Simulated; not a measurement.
# Pt4In2Sr4, a composed functional: a self-consistent calculation at fixed positions

Program: an electronic-structure code (development build), plane waves with its own PAW datasets. The cell is a known structure type with other elements put in, at an estimated volume, with no exact symmetry. It was generated, and needn't be a real material.

## Input

Lengths are in Å, energies in eV and positions fractional. Keys for the starting density, mixing and convergence are left out.

```yaml
crystal:
  lattice:
    - [4.83742191, 2.88758539, -0.08009895]
    - [4.89593487, -2.9878888, 0.12105891]
    - [1.76100773, 0.25301994, -7.76999334]
  atoms:
    - { symbol: Pt, position: [0.28227, 0.997043, 0.976949] }
    - { symbol: Pt, position: [0.980832, 0.658881, 0.497394] }
    - { symbol: Pt, position: [0.709421, 0.96343, 0.017532] }
    - { symbol: Pt, position: [0.108353, 0.262281, 0.457533] }
    - { symbol: In, position: [0.081462, 0.854926, 0.751803] }
    - { symbol: In, position: [0.857054, 0.098957, 0.283536] }
    - { symbol: Sr, position: [0.468703, 0.246506, 0.60344] }
    - { symbol: Sr, position: [0.823495, 0.480975, 0.854597] }
    - { symbol: Sr, position: [0.531214, 0.75684, 0.343641] }
    - { symbol: Sr, position: [0.184901, 0.466936, 0.143493] }
kpoints:
  mp_grid: { grid: [4, 4, 3], shift: [0.0, 0.0, 0.5] }
magnetization:
  spin_polarized: false
scf:
  occupations: { method: methfessel_paxton, width: 0.0235 }
  lower_state_search: "off"
hamiltonian:
  pseudopotentials: { kind: paw }
  xc: { exchange: rpw86, correlation: pbe }
basis:
  ecutwfc: 420
```

## Result

- Free energy: -76024.1970 eV per cell, -7602.4197 eV per atom (its zero depends on the PAW datasets)
- Energy extrapolated to zero smearing: -76024.1970 eV per cell
- Valence electrons: 138
- k-points at the start of the run: 26
- Spin: not polarised

Electrons near each atom are the smooth valence density's integral over a sphere (radii in Å: Pt 1.40, In 1.40, Sr 1.40). The spheres may overlap, only waves up to 11 Å⁻¹ are summed, and the values aren't ionic charges.

| Atom | Electrons |
|---|---|
| Pt 1 | 17.13 |
| Pt 2 | 17.73 |
| Pt 3 | 17.23 |
| Pt 4 | 17.79 |
| In 5 | 11.72 |
| In 6 | 11.73 |
| Sr 7 | 8.36 |
| Sr 8 | 8.21 |
| Sr 9 | 8.28 |
| Sr 10 | 8.31 |

Long-wave Fourier components of the smooth valence density, as its integral over the cell times exp(-iG·r), in electrons:

| h k l | d, Å | Re | Im |
|---|---|---|---|
| 0 0 1 | 7.763 | -3.06 | -5.75 |
| 0 1 0 | 5.069 | 21.6 | 1.18 |
| 1 0 0 | 4.913 | 27.0 | -4.90 |
| 1 1 0 | 4.749 | -19.3 | 5.15 |
| 1 0 1 | 4.515 | -14.1 | 6.55 |
| 1 1 1 | 4.513 | 5.31 | -0.35 |
| 0 1 1 | 4.360 | 18.8 | 5.57 |
| 0 1 -1 | 4.138 | 33.2 | 7.61 |
| 0 0 2 | 3.882 | 29.0 | 11.7 |
| 1 0 -1 | 3.865 | -24.6 | 3.85 |
| 1 1 -1 | 3.707 | 5.63 | -8.45 |
| 1 1 2 | 3.390 | -8.43 | -0.10 |
| 1 0 2 | 3.335 | -1.76 | 0.17 |
| 0 1 2 | 3.170 | 4.53 | 0.64 |

This state isn't known to be the ground state.
